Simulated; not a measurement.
# Bi4Sm2Au2, r2SCAN: a self-consistent calculation at fixed positions

Program: an electronic-structure code (development build), plane waves with its own PAW datasets. The cell is disordered. It was generated, and needn't be a real material.

## Input

Lengths are in Å, energies in eV and positions fractional. Keys for the starting density, mixing and convergence are left out.

```yaml
crystal:
  lattice:
    - [6.021149, 0.259627, -0.550747]
    - [1.01138, 6.500893, 0.384251]
    - [-0.330581, -0.167071, 5.598]
  atoms:
    - { symbol: Bi, position: [0.74504, 0.01346, 0.468383] }
    - { symbol: Bi, position: [0.469216, 0.802301, 0.928779] }
    - { symbol: Sm, position: [0.942675, 0.400477, 0.145739] }
    - { symbol: Sm, position: [0.477946, 0.556231, 0.441116] }
    - { symbol: Bi, position: [0.451088, 0.330507, 0.941655] }
    - { symbol: Bi, position: [0.263235, 0.030757, 0.477625] }
    - { symbol: Au, position: [0.02623, 0.420471, 0.659017] }
    - { symbol: Au, position: [0.001465, 0.958551, 0.938551] }
kpoints:
  mp_grid: { grid: [3, 3, 3], shift: [0.5, 0.0, 0.5] }
magnetization:
  spin_polarized: false
scf:
  occupations: { method: fermi_dirac }
  lower_state_search: standard
hamiltonian:
  pseudopotentials: { kind: paw }
  xc: r2scan
basis:
  ecutwfc: 500
```

## Result

- Free energy: -92478.3154 eV per cell, -11559.7894 eV per atom (its zero depends on the PAW datasets)
- Energy extrapolated to zero smearing: -92478.1576 eV per cell
- Valence electrons: 130
- k-points at the start of the run: 14
- Spin: not polarised

Electrons near each atom are the smooth valence density's integral over a sphere (radii in Å: Bi 1.40, Sm 1.40, Au 1.40). The spheres may overlap, only waves up to 11 Å⁻¹ are summed, and the values aren't ionic charges.

| Atom | Electrons |
|---|---|
| Bi 1 | 12.87 |
| Bi 2 | 12.95 |
| Sm 3 | 13.78 |
| Sm 4 | 13.75 |
| Bi 5 | 13.01 |
| Bi 6 | 12.99 |
| Au 7 | 17.97 |
| Au 8 | 17.83 |

Long-wave Fourier components of the smooth valence density, as the integral over the cell of the density times exp(-iG·r), in electrons:

| h k l | d, Å | Re | Im |
|---|---|---|---|
| 0 1 0 | 6.463 | 0.96 | -9.67 |
| 1 0 0 | 5.868 | 6.90 | -6.06 |
| 0 0 1 | 5.539 | 0.49 | 10.6 |
| 1 1 0 | 4.839 | 3.83 | -13.7 |
| 1 0 -1 | 4.387 | -2.35 | -5.41 |
| 0 1 1 | 4.313 | 1.38 | 4.51 |
| 0 1 -1 | 4.106 | 3.15 | 1.37 |
| 1 -1 0 | 3.976 | 3.94 | 14.7 |
| 1 1 -1 | 3.824 | 13.3 | 7.21 |
| 1 0 1 | 3.745 | 11.5 | 5.78 |
| 1 1 1 | 3.488 | 5.30 | -2.11 |
| 1 -1 -1 | 3.463 | 8.11 | -9.83 |
| 0 2 0 | 3.231 | 32.5 | 27.5 |
| 1 2 0 | 3.097 | 21.8 | 20.5 |

This state isn't known to be the ground state. Spin polarisation was switched off, and a magnetic state may lie much lower.
